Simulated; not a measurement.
# N2Sn2Ca6, a composed functional: a self-consistent calculation at fixed positions

Program: an electronic-structure code (development build), plane waves with its own PAW datasets. The cell is strained, with displaced atoms. It was generated, and needn't be a real material.

## Input

Lengths are in Å, energies in eV and positions fractional. Keys for the starting density, mixing and convergence are left out.

```yaml
crystal:
  lattice:
    - [5.24814, 0.128674, -5.17906]
    - [0.11209, 5.07321, -0.016584]
    - [5.070022, 0.095506, 5.000943]
  atoms:
    - { symbol: "N", position: [0.99528, 0.999467, 0.999165] }
    - { symbol: "N", position: [0.522966, 0.995437, 0.494278] }
    - { symbol: Sn, position: [0.998264, 0.493444, 0.489295] }
    - { symbol: Sn, position: [0.488171, 0.496625, 0.006904] }
    - { symbol: Ca, position: [0.248656, 0.514483, 0.743682] }
    - { symbol: Ca, position: [0.759776, 0.507018, 0.257105] }
    - { symbol: Ca, position: [0.005956, 0.004481, 0.52257] }
    - { symbol: Ca, position: [0.504771, 0.004497, 0.991184] }
    - { symbol: Ca, position: [0.24985, 0.472954, 0.24403] }
    - { symbol: Ca, position: [0.754813, 0.480179, 0.744917] }
kpoints:
  mp_grid: { grid: [3, 4, 3], shift: [0.0, 0.0, 0.5] }
magnetization:
  spin_polarized: false
scf:
  occupations: { method: fermi_dirac }
  lower_state_search: "off"
hamiltonian:
  pseudopotentials: { kind: paw }
  xc: { exchange: { rpbe: 0.38, slater: 0.62 }, correlation: pbe }
basis:
  ecutwfc: 420
```

## Result

- Free energy: -23207.6297 eV per cell, -2320.7630 eV per atom (its zero depends on the PAW datasets)
- Energy extrapolated to zero smearing: -23207.5064 eV per cell
- Valence electrons: 98
- k-points at the start of the run: 19
- Spin: not polarised

Electrons near each atom are the smooth valence density's integral over a sphere (radii in Å: N 1.02, Sn 1.40, Ca 1.40). The spheres may overlap, only waves up to 11 Å⁻¹ are summed, and the values aren't ionic charges.

| Atom | Electrons |
|---|---|
| N 1 | 4.19 |
| N 2 | 4.19 |
| Sn 3 | 13.12 |
| Sn 4 | 13.02 |
| Ca 5 | 8.66 |
| Ca 6 | 8.69 |
| Ca 7 | 8.72 |
| Ca 8 | 8.71 |
| Ca 9 | 8.78 |
| Ca 10 | 8.65 |

Long-wave Fourier components of the smooth valence density, as its integral over the cell times exp(-iG·r), in electrons:

| h k l | d, Å | Re | Im |
|---|---|---|---|
| 1 0 0 | 7.369 | 0.98 | -0.05 |
| 0 0 1 | 7.119 | -0.60 | 0.15 |
| 1 0 1 | 5.153 | -29.6 | -1.20 |
| 1 0 -1 | 5.088 | -29.4 | -1.98 |
| 0 1 0 | 5.069 | -29.2 | -2.26 |
| 1 1 0 | 4.247 | -0.72 | 1.00 |
| 0 1 1 | 4.182 | -0.02 | 2.44 |
| 1 -1 0 | 4.110 | -0.67 | 1.62 |
| 0 1 -1 | 4.079 | 1.23 | -2.30 |
| 1 1 1 | 3.695 | 14.4 | 6.28 |
| 2 0 0 | 3.685 | 14.2 | 0.97 |
| 1 1 -1 | 3.601 | 14.2 | -1.43 |
| 1 -1 -1 | 3.581 | 14.3 | 1.80 |
| 0 0 2 | 3.559 | 13.8 | -1.12 |

This state isn't known to be the ground state.
